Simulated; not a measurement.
# Cl6Ga2, PBEsol with spin-orbit coupling: a self-consistent calculation at fixed positions

Program: an electronic-structure code (development build), plane waves with its own PAW datasets. The cell is a crystal's, with a point defect. It was generated, and needn't be a real material.

## Input

Lengths are in Å, energies in eV and positions fractional. Keys for the starting density, mixing and convergence are left out.

```yaml
crystal:
  lattice:
    - [0.076965, 6.801737, 0.011643]
    - [6.035871, -3.333795, -0.139475]
    - [-1.725706, 3.370249, -5.767914]
  atoms:
    - { symbol: Cl, position: [0.771533, 0.024879, 0.968686] }
    - { symbol: Cl, position: [0.243453, 0.983927, 0.008125] }
    - { symbol: Cl, position: [0.301906, 0.174842, 0.570676] }
    - { symbol: Ga, position: [0.653279, 0.77725, 0.427346] }
    - { symbol: Cl, position: [0.191907, 0.571578, 0.161631] }
    - { symbol: Cl, position: [0.798414, 0.443324, 0.817919] }
    - { symbol: Ga, position: [0.368264, 0.90181, 0.195914] }
    - { symbol: Cl, position: [0.664468, 0.072839, 0.707261] }
kpoints:
  mp_grid: { grid: [3, 3, 3], shift: [0.0, 0.5, 0.5] }
magnetization:
  noncollinear: true
  spin_orbit: true
scf:
  occupations: { method: fermi_dirac }
hamiltonian:
  pseudopotentials: { kind: paw_fr }
  xc: pbesol
basis:
  ecutwfc: 420
```

## Result

- Free energy: -13853.1515 eV per cell, -1731.6439 eV per atom (its zero depends on the PAW datasets)
- Energy extrapolated to zero smearing: -13853.1064 eV per cell
- Valence electrons: 68
- k-points at the start of the run: 14
- Spin: spinor wavefunctions, with every site's spin moment under 0.01 μB

Electrons near each atom are the smooth valence density's integral over a sphere (radii in Å: Cl 1.28, Ga 1.40). The spheres may overlap, only waves up to 11 Å⁻¹ are summed, and the values aren't ionic charges.

| Atom | Electrons |
|---|---|
| Cl 1 | 6.18 |
| Cl 2 | 6.23 |
| Cl 3 | 6.11 |
| Ga 4 | 11.73 |
| Cl 5 | 6.34 |
| Cl 6 | 6.06 |
| Ga 7 | 12.50 |
| Cl 8 | 6.35 |

Long-wave Fourier components of the smooth valence density, as its integral over the cell times exp(-iG·r), in electrons:

| h k l | d, Å | Re | Im |
|---|---|---|---|
| 0 1 0 | 5.847 | 19.9 | 10.1 |
| 0 0 1 | 5.811 | 3.82 | -6.57 |
| 1 0 0 | 5.614 | -14.0 | 0.21 |
| 1 -1 1 | 5.508 | -11.2 | -0.40 |
| 1 0 1 | 5.005 | -8.13 | -1.68 |
| 1 -1 0 | 4.955 | -11.3 | 3.76 |
| 0 1 -1 | 4.827 | -14.9 | 1.04 |
| 0 1 1 | 3.656 | 19.3 | -5.85 |
| 1 1 0 | 3.509 | -12.0 | -10.2 |
| 1 0 -1 | 3.476 | 19.2 | -13.3 |
| 1 -1 2 | 3.442 | 13.9 | 14.1 |
| 1 -2 1 | 3.440 | -14.2 | 7.59 |
| 2 -1 1 | 3.400 | 26.2 | 2.99 |
| 1 1 1 | 3.081 | 4.30 | 2.99 |

This state isn't known to be the ground state.
